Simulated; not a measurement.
# RhY2O2, r2SCANh: a self-consistent calculation at fixed positions

Program: an electronic-structure code (development build), plane waves with its own PAW datasets. The cell is a known structure type with other elements put in, at an estimated volume. It was generated, and needn't be a real material.

## Input

Lengths are in Å, energies in eV and positions fractional. Keys for the starting density, mixing and convergence are left out.

```yaml
crystal:
  lattice:
    - [0.0, 3.292465, 0.0]
    - [4.43458, 0.0, 0.0]
    - [2.21729, 1.646233, -5.34685]
  atoms:
    - { symbol: Rh, position: [0.0, 0.5, 0.0], spin: 1.0 }
    - { symbol: "Y", position: [0.293, 0.793, 0.414] }
    - { symbol: "Y", position: [0.707, 0.207, 0.586] }
    - { symbol: O, position: [0.356, 0.356, 0.288] }
    - { symbol: O, position: [0.644, 0.644, 0.712] }
kpoints:
  mp_grid: { grid: [6, 5, 4], shift: [0, 0, 0] }
magnetization:
  spin_polarized: true
scf:
  occupations: { method: cold, width: 0.114 }
hamiltonian:
  pseudopotentials: { kind: paw }
  xc: r2scanh
basis:
  ecutwfc: 500
```

## Result

- Free energy: -15271.9071 eV per cell, -3054.3814 eV per atom (its zero depends on the PAW datasets)
- Energy extrapolated to zero smearing: -15271.9089 eV per cell
- Valence electrons: 51
- k-points at the start of the run: 62
- Spin: collinear
- Total spin moment of the cell: about 1.4 μB

Electrons near each atom are the smooth valence density's integral over a sphere (radii in Å: Rh 1.40, Y 1.40, O 0.95). The spheres may overlap, only waves up to 11 Å⁻¹ are summed, and the values aren't ionic charges. The spin moments are the program's own, from other spheres that don't overlap.

| Atom | Electrons | Spin moment, μB |
|---|---|---|
| Rh 1 | 16.03 | 0.98 |
| Y 2 | 9.25 | 0.06 |
| Y 3 | 9.25 | 0.06 |
| O 4 | 5.76 | 0.06 |
| O 5 | 5.76 | 0.06 |

Long-wave Fourier components of the smooth valence density, as its integral over the cell times exp(-iG·r), in electrons:

| h k l | d, Å | Re | Im |
|---|---|---|---|
| 0 0 1 | 5.347 | -2.30 | 0.00 |
| 0 1 0 | 4.096 | -15.6 | 0.00 |
| 0 1 1 | 4.096 | -15.6 | 0.00 |
| 1 0 1 | 3.147 | 2.74 | 0.00 |
| 1 0 0 | 3.147 | 2.74 | 0.00 |
| 0 1 2 | 2.778 | -9.14 | 0.00 |
| 0 1 -1 | 2.778 | -9.14 | 0.00 |
| 0 0 2 | 2.673 | 6.82 | 0.00 |
| 1 1 1 | 2.643 | -10.2 | 0.00 |
| 1 -1 0 | 2.643 | -10.3 | 0.00 |
| 1 0 2 | 2.419 | 21.6 | 0.00 |
| 1 0 -1 | 2.419 | 21.5 | 0.00 |
| 1 -1 1 | 2.370 | -3.63 | 0.00 |
| 1 1 0 | 2.370 | -3.63 | 0.00 |

This state isn't known to be the ground state.
